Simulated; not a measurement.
# Eu4Ag4, PBE +U: a self-consistent calculation at fixed positions

Program: an electronic-structure code (development build), plane waves with its own PAW datasets. The cell matches entry 1509312 of the Crystallography Open Database, at 0.971 times its volume per atom.

## Input

Lengths are in Å, energies in eV and positions fractional. Keys for the starting density, mixing and convergence are left out.

```yaml
crystal:
  lattice:
    - [7.95937809, 0.0, 0.0]
    - [0.0, 4.71798896, 0.0]
    - [0.0, 0.0, 6.1975598]
  atoms:
    - { symbol: Eu, position: [0.179, 0.25, 0.135], spin: 7.0 }
    - { symbol: Eu, position: [0.321, 0.75, 0.635], spin: 7.0 }
    - { symbol: Eu, position: [0.679, 0.25, 0.365], spin: 7.0 }
    - { symbol: Eu, position: [0.821, 0.75, 0.865], spin: 7.0 }
    - { symbol: Ag, position: [0.056, 0.25, 0.62] }
    - { symbol: Ag, position: [0.444, 0.75, 0.12] }
    - { symbol: Ag, position: [0.556, 0.25, 0.88] }
    - { symbol: Ag, position: [0.944, 0.75, 0.38] }
kpoints:
  mp_grid: { grid: [3, 4, 3], shift: [0.5, 0.0, 0.5] }
magnetization:
  spin_polarized: true
scf:
  occupations: { method: cold, width: 0.0157 }
hamiltonian:
  pseudopotentials: { kind: paw }
  xc: pbe
  hubbard:
    projectors: all-electron-ortho-atomic
    sites: [{ species: Eu, l: f, u_eff: 3.97 }]
basis:
  ecutwfc: 420
```

## Result

- Free energy: -65429.8074 eV per cell, -8178.7259 eV per atom (its zero depends on the PAW datasets)
- Energy extrapolated to zero smearing: -65429.8072 eV per cell
- Valence electrons: 144
- k-points at the start of the run: 12
- Spin: collinear
- Total spin moment of the cell: about 29.4 μB

Electrons near each atom are the smooth valence density's integral over a sphere (radii in Å: Eu 1.40, Ag 1.40). The spheres may overlap, only waves up to 11 Å⁻¹ are summed, and the values aren't ionic charges. The spin moments are the program's own, from other spheres that don't overlap.

| Atom | Electrons | Spin moment, μB |
|---|---|---|
| Eu 1 | 14.83 | 6.95 |
| Eu 2 | 14.83 | 6.95 |
| Eu 3 | 14.83 | 6.95 |
| Eu 4 | 14.83 | 6.95 |
| Ag 5 | 18.09 | 0.01 |
| Ag 6 | 18.09 | 0.01 |
| Ag 7 | 18.09 | 0.01 |
| Ag 8 | 18.09 | 0.01 |

Long-wave Fourier components of the smooth valence density, as its integral over the cell times exp(-iG·r), in electrons:

| h k l | d, Å | Re | Im |
|---|---|---|---|
| 1 0 1 | 4.890 | -29.1 | 0.00 |
| 1 0 -1 | 4.890 | -29.1 | 0.00 |
| 2 0 0 | 3.980 | 15.4 | 0.00 |
| 0 1 1 | 3.754 | 5.17 | 0.00 |
| 0 1 -1 | 3.754 | -5.17 | 0.00 |
| 1 1 1 | 3.395 | -11.9 | 0.00 |
| 1 1 -1 | 3.395 | -11.9 | 0.00 |
| 1 -1 1 | 3.395 | 11.9 | 0.00 |
| 1 -1 -1 | 3.395 | 11.9 | 0.00 |
| 2 0 1 | 3.349 | -0.78 | 0.00 |
| 2 0 -1 | 3.349 | 0.78 | 0.00 |
| 0 0 2 | 3.099 | -1.95 | 0.00 |
| 2 1 0 | 3.042 | -63.9 | 0.00 |
| 2 -1 0 | 3.042 | 63.9 | 0.00 |

This state isn't known to be the ground state.
